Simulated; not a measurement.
# Ba3P3Na3, r2SCAN: a self-consistent calculation at fixed positions

Program: an electronic-structure code (development build), plane waves with its own PAW datasets. The cell is a known structure type with other elements put in, at an estimated volume, with no exact symmetry. It was generated, and needn't be a real material.

## Input

Lengths are in Å, energies in eV and positions fractional. Keys for the starting density, mixing and convergence are left out.

```yaml
crystal:
  lattice:
    - [4.07780803, 7.0203232, 0.0043998]
    - [-4.04256266, 6.99997376, 0.03204225]
    - [-0.01627855, 0.01239062, 4.7452547]
  atoms:
    - { symbol: Ba, position: [0.57247, 0.437636, 0.501539] }
    - { symbol: Ba, position: [0.421747, 0.007304, 0.510349] }
    - { symbol: Ba, position: [0.98945, 0.586432, 0.501405] }
    - { symbol: P, position: [0.34267, 0.337382, 0.98087] }
    - { symbol: P, position: [0.676762, 0.660274, 0.995518] }
    - { symbol: Na, position: [0.240466, 0.768634, 0.992445] }
    - { symbol: Na, position: [0.768727, 0.007865, 0.979369] }
    - { symbol: Na, position: [0.999552, 0.240262, 0.961159] }
    - { symbol: P, position: [0.996951, 0.009658, 0.496328] }
kpoints:
  mp_grid: { grid: [3, 3, 4], shift: [0.5, 0.0, 0.5] }
magnetization:
  spin_polarized: false
scf:
  occupations: { method: gaussian, width: 0.0285 }
  lower_state_search: "off"
hamiltonian:
  pseudopotentials: { kind: paw }
  xc: r2scan
basis:
  ecutwfc: 500
```

## Result

- Free energy: -24645.3266 eV per cell, -2738.3696 eV per atom (its zero depends on the PAW datasets)
- Energy extrapolated to zero smearing: -24645.3266 eV per cell
- Valence electrons: 72
- k-points at the start of the run: 18
- Spin: not polarised

Electrons near each atom are the smooth valence density's integral over a sphere (radii in Å: Ba 1.40, P 1.39, Na 1.40). The spheres may overlap, only waves up to 11 Å⁻¹ are summed, and the values aren't ionic charges.

| Atom | Electrons |
|---|---|
| Ba 1 | 7.36 |
| Ba 2 | 7.34 |
| Ba 3 | 7.35 |
| P 4 | 4.34 |
| P 5 | 4.36 |
| Na 6 | 8.27 |
| Na 7 | 8.28 |
| Na 8 | 8.29 |
| P 9 | 4.30 |

Long-wave Fourier components of the smooth valence density, as the integral over the cell of the density times exp(-iG·r), in electrons:

| h k l | d, Å | Re | Im |
|---|---|---|---|
| 1 0 0 | 7.042 | 3.61 | 0.61 |
| 0 1 0 | 7.011 | 3.32 | -0.08 |
| 1 1 0 | 7.010 | 4.18 | -0.80 |
| 0 0 1 | 4.745 | 8.14 | 4.20 |
| 1 -1 0 | 4.060 | -2.24 | 3.58 |
| 2 1 0 | 4.059 | -3.44 | -4.50 |
| 1 2 0 | 4.042 | -2.13 | 4.73 |
| 0 1 1 | 3.945 | 8.08 | 0.57 |
| 1 0 -1 | 3.941 | 6.62 | -1.39 |
| 1 1 1 | 3.939 | 7.85 | 0.15 |
| 1 0 1 | 3.929 | 6.16 | 1.21 |
| 1 1 -1 | 3.920 | 6.44 | 0.01 |
| 0 1 -1 | 3.914 | 4.69 | -1.50 |
| 2 0 0 | 3.521 | 2.72 | 1.99 |

This state isn't known to be the ground state.
